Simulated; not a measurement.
# Ge2V2Y2, PBE: a self-consistent calculation at fixed positions

Program: an electronic-structure code (development build), plane waves with its own PAW datasets. The cell is a known structure type with other elements put in, then strained and with its atoms displaced. It was generated, and needn't be a real material.

## Input

Lengths are in Å, energies in eV and positions fractional. Keys for the starting density, mixing and convergence are left out.

```yaml
crystal:
  lattice:
    - [0.062222, 4.048478, 0.050922]
    - [3.951867, 0.062222, 0.037402]
    - [1.936572, 1.959404, -7.308036]
  atoms:
    - { symbol: Ge, position: [0.07221, 0.136809, 0.672224] }
    - { symbol: Ge, position: [0.906707, 0.768888, 0.281521] }
    - { symbol: V, position: [0.512434, 0.917536, 0.02812] }
    - { symbol: V, position: [0.982214, 0.447222, 0.993932] }
    - { symbol: "Y", position: [0.344756, 0.264671, 0.321178] }
    - { symbol: "Y", position: [0.598053, 0.593746, 0.753928] }
kpoints:
  mp_grid: { grid: [5, 5, 3], shift: [0.5, 0.0, 0.0] }
magnetization:
  spin_polarized: false
scf:
  occupations: { method: gaussian, width: 0.0164 }
  lower_state_search: "off"
hamiltonian:
  pseudopotentials: { kind: paw }
  xc: pbe
basis:
  ecutwfc: 420
```

## Result

- Free energy: -22111.6782 eV per cell, -3685.2797 eV per atom (its zero depends on the PAW datasets)
- Energy extrapolated to zero smearing: -22111.6774 eV per cell
- Valence electrons: 76
- k-points at the start of the run: 38
- Spin: not polarised

Electrons near each atom are the smooth valence density's integral over a sphere (radii in Å: Ge 1.40, V 1.40, Y 1.40). The spheres may overlap, only waves up to 11 Å⁻¹ are summed, and the values aren't ionic charges.

| Atom | Electrons |
|---|---|
| Ge 1 | 13.06 |
| Ge 2 | 13.13 |
| V 3 | 12.17 |
| V 4 | 12.15 |
| Y 5 | 9.15 |
| Y 6 | 9.24 |

Long-wave Fourier components of the smooth valence density, as its integral over the cell times exp(-iG·r), in electrons:

| h k l | d, Å | Re | Im |
|---|---|---|---|
| 0 0 1 | 7.349 | 11.2 | -1.98 |
| 1 0 0 | 3.926 | 9.66 | 1.47 |
| 1 0 1 | 3.876 | -3.63 | 5.20 |
| 0 1 0 | 3.832 | 1.41 | 1.27 |
| 0 1 1 | 3.797 | 4.79 | 4.50 |
| 0 0 2 | 3.675 | -8.19 | -1.97 |
| 1 0 -1 | 3.159 | -6.54 | 4.86 |
| 0 1 -1 | 3.103 | -13.2 | 6.59 |
| 1 0 2 | 3.082 | -7.96 | -4.50 |
| 0 1 2 | 3.048 | -5.26 | -11.9 |
| 1 1 1 | 2.871 | 10.4 | 6.89 |
| 1 -1 0 | 2.784 | 9.34 | 0.25 |
| 1 1 0 | 2.703 | -17.5 | -8.59 |
| 1 1 2 | 2.646 | -23.3 | -10.6 |

This state isn't known to be the ground state.
